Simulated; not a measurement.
# SbCr3O, PBE: a self-consistent calculation at fixed positions

Program: an electronic-structure code (development build), plane waves with its own PAW datasets. The cell is a known structure type with other elements put in, then strained and with its atoms displaced. It was generated, and needn't be a real material.

## Input

Lengths are in Å, energies in eV and positions fractional. Keys for the starting density, mixing and convergence are left out.

```yaml
crystal:
  lattice:
    - [4.426038, -0.008517, 0.016784]
    - [-0.008517, 4.419665, 0.035356]
    - [0.016784, 0.035356, 4.346342]
  atoms:
    - { symbol: Sb, position: [0.502022, 0.503106, 0.491457] }
    - { symbol: Cr, position: [0.508421, 0.018225, 0.966131] }
    - { symbol: Cr, position: [0.0141, 0.506401, 0.039048] }
    - { symbol: Cr, position: [0.003499, 0.97776, 0.467675] }
    - { symbol: O, position: [0.981431, 0.96603, 0.028893] }
kpoints:
  mp_grid: { grid: [4, 4, 4], shift: [0.0, 0.5, 0.5] }
magnetization:
  spin_polarized: false
scf:
  occupations: { method: fermi_dirac }
  lower_state_search: "off"
hamiltonian:
  pseudopotentials: { kind: paw }
  xc: pbe
basis:
  ecutwfc: 420
```

## Result

- Free energy: -17180.7236 eV per cell, -3436.1447 eV per atom (its zero depends on the PAW datasets)
- Energy extrapolated to zero smearing: -17180.5445 eV per cell
- Valence electrons: 63
- k-points at the start of the run: 32
- Spin: not polarised

Electrons near each atom are the smooth valence density's integral over a sphere (radii in Å: Sb 1.40, Cr 1.40, O 0.95). The spheres may overlap, only waves up to 11 Å⁻¹ are summed, and the values aren't ionic charges.

| Atom | Electrons |
|---|---|
| Sb 1 | 13.02 |
| Cr 2 | 13.02 |
| Cr 3 | 13.10 |
| Cr 4 | 13.24 |
| O 5 | 5.65 |

Long-wave Fourier components of the smooth valence density, as its integral over the cell times exp(-iG·r), in electrons:

| h k l | d, Å | Re | Im |
|---|---|---|---|
| 1 0 0 | 4.426 | 5.02 | 0.09 |
| 0 1 0 | 4.419 | 4.79 | 2.06 |
| 0 0 1 | 4.346 | 4.64 | -4.22 |
| 1 -1 0 | 3.133 | 3.83 | -2.08 |
| 0 1 1 | 3.124 | 4.85 | 0.88 |
| 1 1 0 | 3.121 | 3.83 | 5.20 |
| 1 0 1 | 3.113 | 3.65 | -6.41 |
| 1 0 -1 | 3.089 | 4.14 | 6.94 |
| 0 1 -1 | 3.074 | 3.23 | -3.38 |
| 1 1 1 | 2.555 | -27.7 | 0.48 |
| 1 -1 -1 | 2.549 | -27.8 | 3.28 |
| 1 -1 1 | 2.534 | -27.9 | -1.73 |
| 1 1 -1 | 2.515 | -28.0 | 5.38 |
| 2 0 0 | 2.213 | 31.7 | -1.79 |

This state isn't known to be the ground state.
